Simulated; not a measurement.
# Si6Sr8, r2SCAN: a self-consistent calculation at fixed positions

Program: an electronic-structure code (development build), plane waves with its own PAW datasets. The cell is a known structure type with other elements put in, then strained and with its atoms displaced. It was generated, and needn't be a real material.

## Input

Lengths are in Å, energies in eV and positions fractional. Keys for the starting density, mixing and convergence are left out.

```yaml
crystal:
  lattice:
    - [-4.301631, 4.412081, 4.354991]
    - [4.361929, -4.360727, 4.363935]
    - [4.293679, 4.352775, -4.303637]
  atoms:
    - { symbol: Si, position: [0.262615, 0.594829, 0.355226] }
    - { symbol: Si, position: [0.390209, 0.245124, 0.59305] }
    - { symbol: Si, position: [0.753012, 0.90298, 0.120422] }
    - { symbol: Si, position: [0.098227, 0.728652, 0.85436] }
    - { symbol: Si, position: [0.62773, 0.381417, 0.244093] }
    - { symbol: Si, position: [0.867259, 0.097373, 0.697864] }
    - { symbol: Sr, position: [0.176731, 0.196692, 0.180911] }
    - { symbol: Sr, position: [0.844839, 0.469994, 0.019504] }
    - { symbol: Sr, position: [0.492146, 0.933708, 0.337641] }
    - { symbol: Sr, position: [0.039331, 0.908829, 0.513623] }
    - { symbol: Sr, position: [0.375292, 0.508319, 0.994197] }
    - { symbol: Sr, position: [0.640745, 0.656163, 0.661559] }
    - { symbol: Sr, position: [0.973464, 0.313293, 0.496308] }
    - { symbol: Sr, position: [0.479691, 0.990213, 0.866883] }
kpoints:
  mp_grid: { grid: [3, 3, 3], shift: [0.5, 0.5, 0.5] }
magnetization:
  spin_polarized: false
scf:
  occupations: { method: fermi_dirac }
  lower_state_search: "off"
hamiltonian:
  pseudopotentials: { kind: paw }
  xc: r2scan
basis:
  ecutwfc: 500
```

## Result

- Free energy: -32269.7683 eV per cell, -2304.9835 eV per atom (its zero depends on the PAW datasets)
- Energy extrapolated to zero smearing: -32269.5616 eV per cell
- Valence electrons: 104
- k-points at the start of the run: 14
- Spin: not polarised

Electrons near each atom are the smooth valence density's integral over a sphere (radii in Å: Si 1.40, Sr 1.40). The spheres may overlap, only waves up to 11 Å⁻¹ are summed, and the values aren't ionic charges.

| Atom | Electrons |
|---|---|
| Si 1 | 3.46 |
| Si 2 | 3.37 |
| Si 3 | 3.40 |
| Si 4 | 3.18 |
| Si 5 | 3.28 |
| Si 6 | 3.41 |
| Sr 7 | 8.31 |
| Sr 8 | 8.21 |
| Sr 9 | 8.34 |
| Sr 10 | 8.31 |
| Sr 11 | 8.26 |
| Sr 12 | 8.27 |
| Sr 13 | 8.31 |
| Sr 14 | 8.27 |

Long-wave Fourier components of the smooth valence density, as its integral over the cell times exp(-iG·r), in electrons:

| h k l | d, Å | Re | Im |
|---|---|---|---|
| 1 0 0 | 6.218 | -3.11 | -1.28 |
| 0 1 0 | 6.185 | 1.22 | -1.71 |
| 1 -1 0 | 6.164 | 1.92 | 5.85 |
| 0 0 1 | 6.152 | -1.01 | -2.13 |
| 0 1 -1 | 6.145 | -2.81 | -0.39 |
| 1 0 -1 | 6.100 | -2.88 | 0.77 |
| 1 -1 1 | 4.382 | -0.45 | -1.31 |
| 1 1 -1 | 4.359 | -2.94 | 1.31 |
| 1 -1 -1 | 4.327 | -6.72 | -3.16 |
| 1 1 0 | 3.587 | -6.94 | -12.1 |
| 1 0 1 | 3.587 | -14.0 | -3.44 |
| 2 -1 0 | 3.575 | 7.13 | -8.76 |
| 0 1 1 | 3.566 | -15.6 | -2.42 |
| 1 -2 1 | 3.564 | 13.7 | 3.12 |

This state isn't known to be the ground state.
